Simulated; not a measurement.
# CaCl6Rh, PBE with spin-orbit coupling: a self-consistent calculation at fixed positions

Program: an electronic-structure code (development build), plane waves with its own PAW datasets. The cell is a known structure type with other elements put in, at an estimated volume. It was generated, and needn't be a real material.

## Input

Lengths are in Å, energies in eV and positions fractional. Keys for the starting density, mixing and convergence are left out.

```yaml
crystal:
  lattice:
    - [3.212221, 5.563727, 0.0]
    - [-3.212221, 5.563727, 0.0]
    - [-3.212221, 1.854572, 6.020073]
  atoms:
    - { symbol: Ca, position: [0.5, 0.0, 0.5] }
    - { symbol: Cl, position: [0.249, 0.846, 0.79] }
    - { symbol: Cl, position: [0.905, 0.459, 0.79] }
    - { symbol: Cl, position: [0.636, 0.115, 0.79] }
    - { symbol: Cl, position: [0.751, 0.154, 0.21] }
    - { symbol: Cl, position: [0.095, 0.541, 0.21] }
    - { symbol: Cl, position: [0.364, 0.885, 0.21] }
    - { symbol: Rh, position: [0.0, 0.0, 0.0], spin: 1, spin_axis: [-0.45428, 0.26228, 0.85137] }
kpoints:
  mp_grid: { grid: [4, 4, 3], shift: [0.0, 0.5, 0.0] }
magnetization:
  noncollinear: true
  spin_orbit: true
scf:
  occupations: { method: fermi_dirac }
hamiltonian:
  pseudopotentials: { kind: paw_fr }
  xc: pbe
basis:
  ecutwfc: 420
```

## Result

- Free energy: -14707.4916 eV per cell, -1838.4364 eV per atom (its zero depends on the PAW datasets)
- Energy extrapolated to zero smearing: -14707.3872 eV per cell
- Valence electrons: 69
- k-points at the start of the run: 24
- Spin: spinor wavefunctions
- Total spin moment of the cell: about (0.0, 0.0, 0.1) μB

Electrons near each atom are the smooth valence density's integral over a sphere (radii in Å: Ca 1.40, Cl 1.28, Rh 1.40). The spheres may overlap, only waves up to 11 Å⁻¹ are summed, and the values aren't ionic charges. The spin moments are the program's own, under a smooth weight round each atom that overlaps its neighbours', so an atom can show some of a neighbour's spin and they needn't add up to the total.

| Atom | Electrons | Spin moment (x, y, z), μB |
|---|---|---|
| Ca 1 | 8.39 | 0.00, 0.00, 0.00 |
| Cl 2 | 6.20 | 0.00, 0.00, 0.00 |
| Cl 3 | 6.20 | 0.00, 0.00, 0.00 |
| Cl 4 | 6.20 | 0.00, 0.00, 0.00 |
| Cl 5 | 6.20 | 0.00, 0.00, 0.00 |
| Cl 6 | 6.20 | 0.00, 0.00, 0.00 |
| Cl 7 | 6.20 | 0.00, 0.00, 0.00 |
| Rh 8 | 16.26 | -0.02, 0.01, 0.02 |

Long-wave Fourier components of the smooth valence density, as its integral over the cell times exp(-iG·r), in electrons:

| h k l | d, Å | Re | Im |
|---|---|---|---|
| 0 0 1 | 6.020 | 15.5 | 0.00 |
| 0 1 1 | 5.317 | 8.46 | 0.00 |
| 1 0 0 | 5.317 | 8.46 | 0.00 |
| 1 1 0 | 5.317 | 8.46 | 0.00 |
| 0 1 0 | 4.737 | 24.6 | 0.00 |
| 1 0 -1 | 4.737 | 24.6 | 0.00 |
| 1 1 1 | 4.737 | 24.6 | 0.00 |
| 1 1 -1 | 3.506 | 15.6 | 0.00 |
| 0 1 2 | 3.506 | 15.6 | 0.00 |
| 1 0 1 | 3.506 | 15.6 | 0.00 |
| 1 -1 -1 | 3.212 | 6.12 | 0.00 |
| 1 2 1 | 3.212 | 6.12 | 0.00 |
| 2 1 0 | 3.212 | 6.12 | 0.00 |
| 0 1 -1 | 3.030 | 4.90 | 0.00 |

This state isn't known to be the ground state.
